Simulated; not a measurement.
# KNi2In9, r2SCAN: a self-consistent calculation at fixed positions

Program: an electronic-structure code (development build), plane waves with its own PAW datasets. The cell matches entry 4301695 of the Crystallography Open Database, at 0.971 times its volume per atom.

## Input

Lengths are in Å, energies in eV and positions fractional. Keys for the starting density, mixing and convergence are left out.

```yaml
crystal:
  lattice:
    - [4.352119, 7.538088, 0.0]
    - [-4.352119, 7.538088, 0.0]
    - [0.0, 0.0, 4.195935]
  atoms:
    - { symbol: K, position: [0.0, 0.0, 0.0] }
    - { symbol: Ni, position: [0.3333, 0.3334, 0.0] }
    - { symbol: Ni, position: [0.6666, 0.6667, 0.0] }
    - { symbol: In, position: [0.20837, 0.20837, 0.5] }
    - { symbol: In, position: [0.79163, 0.41674, 0.5] }
    - { symbol: In, position: [0.58326, 0.20837, 0.5] }
    - { symbol: In, position: [0.79163, 0.79163, 0.5] }
    - { symbol: In, position: [0.20837, 0.58326, 0.5] }
    - { symbol: In, position: [0.41674, 0.79163, 0.5] }
    - { symbol: In, position: [0.0, 0.5, 0.0] }
    - { symbol: In, position: [0.5, 0.5, 0.0] }
    - { symbol: In, position: [0.5, 0.0, 0.0] }
kpoints:
  mp_grid: { grid: [3, 3, 4], shift: [0.0, 0.0, 0.5] }
magnetization:
  spin_polarized: false
scf:
  occupations: { method: fermi_dirac }
  lower_state_search: "off"
hamiltonian:
  pseudopotentials: { kind: paw }
  xc: r2scan
basis:
  ecutwfc: 500
```

## Result

- Free energy: -63741.7094 eV per cell, -5311.8091 eV per atom (its zero depends on the PAW datasets)
- Energy extrapolated to zero smearing: -63741.6291 eV per cell
- Valence electrons: 162
- k-points at the start of the run: 8
- Spin: not polarised

Electrons near each atom are the smooth valence density's integral over a sphere (radii in Å: K 1.40, Ni 1.38, In 1.40). The spheres may overlap, only waves up to 11 Å⁻¹ are summed, and the values aren't ionic charges.

| Atom | Electrons |
|---|---|
| K 1 | 7.84 |
| Ni 2 | 17.80 |
| Ni 3 | 17.80 |
| In 4 | 11.48 |
| In 5 | 11.48 |
| In 6 | 11.48 |
| In 7 | 11.48 |
| In 8 | 11.48 |
| In 9 | 11.48 |
| In 10 | 11.64 |
| In 11 | 11.64 |
| In 12 | 11.64 |

Long-wave Fourier components of the smooth valence density, as its integral over the cell times exp(-iG·r), in electrons:

| h k l | d, Å | Re | Im |
|---|---|---|---|
| 0 1 0 | 7.538 | -29.1 | 0.01 |
| 1 0 0 | 7.538 | -29.1 | -0.01 |
| 1 1 0 | 7.538 | -29.1 | 0.00 |
| 1 -1 0 | 4.352 | 20.0 | 0.02 |
| 1 2 0 | 4.352 | 20.0 | -0.01 |
| 2 1 0 | 4.352 | 20.0 | 0.01 |
| 0 0 1 | 4.196 | 8.60 | 0.00 |
| 0 2 0 | 3.769 | -4.32 | 0.01 |
| 2 0 0 | 3.769 | -4.32 | -0.01 |
| 2 2 0 | 3.769 | -4.34 | 0.00 |
| 0 1 1 | 3.666 | -11.8 | 0.00 |
| 0 1 -1 | 3.666 | -11.8 | 0.00 |
| 1 0 1 | 3.666 | -11.8 | 0.00 |
| 1 0 -1 | 3.666 | -11.8 | 0.00 |

This state isn't known to be the ground state.
